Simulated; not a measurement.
# Cs2La2Zn2Te6, a composed functional: a self-consistent calculation at fixed positions

Program: an electronic-structure code (development build), plane waves with its own PAW datasets. The cell is a slab in vacuum. It was generated, and needn't be a real material.

## Input

Lengths are in Å, energies in eV and positions fractional. Keys for the starting density, mixing and convergence are left out.

```yaml
crystal:
  lattice:
    - [8.835418, 0.0, 0.0]
    - [-0.00453, 12.309904, 0.0]
    - [0.0, 0.0, 21.0846272]
  atoms:
    - { symbol: Cs, position: [0.591081, 0.734059, 0.49285394] }
    - { symbol: Cs, position: [0.642015, 0.263946, 0.59686269] }
    - { symbol: La, position: [0.095129, 0.992659, 0.5465982] }
    - { symbol: La, position: [0.095312, 0.510372, 0.54311257] }
    - { symbol: Zn, position: [0.122534, 0.735155, 0.41954175] }
    - { symbol: Zn, position: [0.951514, 0.259191, 0.45197645] }
    - { symbol: Te, position: [0.277989, 0.947571, 0.40313732] }
    - { symbol: Te, position: [0.783904, 0.435872, 0.45323927] }
    - { symbol: Te, position: [0.792308, 0.056345, 0.47008511] }
    - { symbol: Te, position: [0.257539, 0.571183, 0.41523645] }
    - { symbol: Te, position: [0.980851, 0.764064, 0.55585774] }
    - { symbol: Te, position: [0.228589, 0.244353, 0.53173371] }
kpoints:
  mp_grid: { grid: [2, 2, 1], shift: [0.5, 0.5, 0.0] }
magnetization:
  spin_polarized: false
scf:
  occupations: { method: fermi_dirac }
  lower_state_search: "off"
hamiltonian:
  pseudopotentials: { kind: paw }
  xc: { exchange: r2scan, correlation: pbe }
efield:
  axis: 3
  dipole_correction: true
basis:
  ecutwfc: 500
```

## Result

- Free energy: -72523.2276 eV per cell, -6043.6023 eV per atom (its zero depends on the PAW datasets)
- Energy extrapolated to zero smearing: -72523.2196 eV per cell
- Valence electrons: 160
- k-points at the start of the run: 2
- Spin: not polarised

Electrons near each atom are the smooth valence density's integral over a sphere (radii in Å: Cs 1.40, La 1.40, Zn 1.40, Te 1.40). The spheres may overlap, only waves up to 11 Å⁻¹ are summed, and the values aren't ionic charges.

| Atom | Electrons |
|---|---|
| Cs 1 | 6.69 |
| Cs 2 | 6.68 |
| La 3 | 8.09 |
| La 4 | 8.06 |
| Zn 5 | 11.06 |
| Zn 6 | 10.86 |
| Te 7 | 13.97 |
| Te 8 | 14.07 |
| Te 9 | 14.04 |
| Te 10 | 14.19 |
| Te 11 | 14.19 |
| Te 12 | 14.08 |

Long-wave Fourier components of the smooth valence density, as the integral over the cell of the density times exp(-iG·r), in electrons:

| h k l | d, Å | Re | Im |
|---|---|---|---|
| 0 0 1 | 21.085 | -146 | -15.2 |
| 0 1 0 | 12.310 | -0.17 | 1.29 |
| 0 1 1 | 10.631 | 8.28 | 1.66 |
| 0 1 -1 | 10.631 | -7.48 | -0.79 |
| 0 0 2 | 10.542 | 109 | 25.3 |
| 1 0 0 | 8.835 | 44.1 | -18.7 |
| 1 0 1 | 8.149 | -51.6 | 14.8 |
| 1 0 -1 | 8.149 | -31.8 | 13.7 |
| 0 1 2 | 8.007 | -12.1 | -8.06 |
| 0 1 -2 | 8.007 | 10.6 | -1.95 |
| 1 -1 0 | 7.179 | -18.4 | -6.69 |
| 1 1 0 | 7.177 | 18.3 | 4.52 |
| 0 0 3 | 7.028 | -61.1 | -27.3 |
| 1 -1 1 | 6.796 | 20.5 | 19.3 |

This state isn't known to be the ground state.
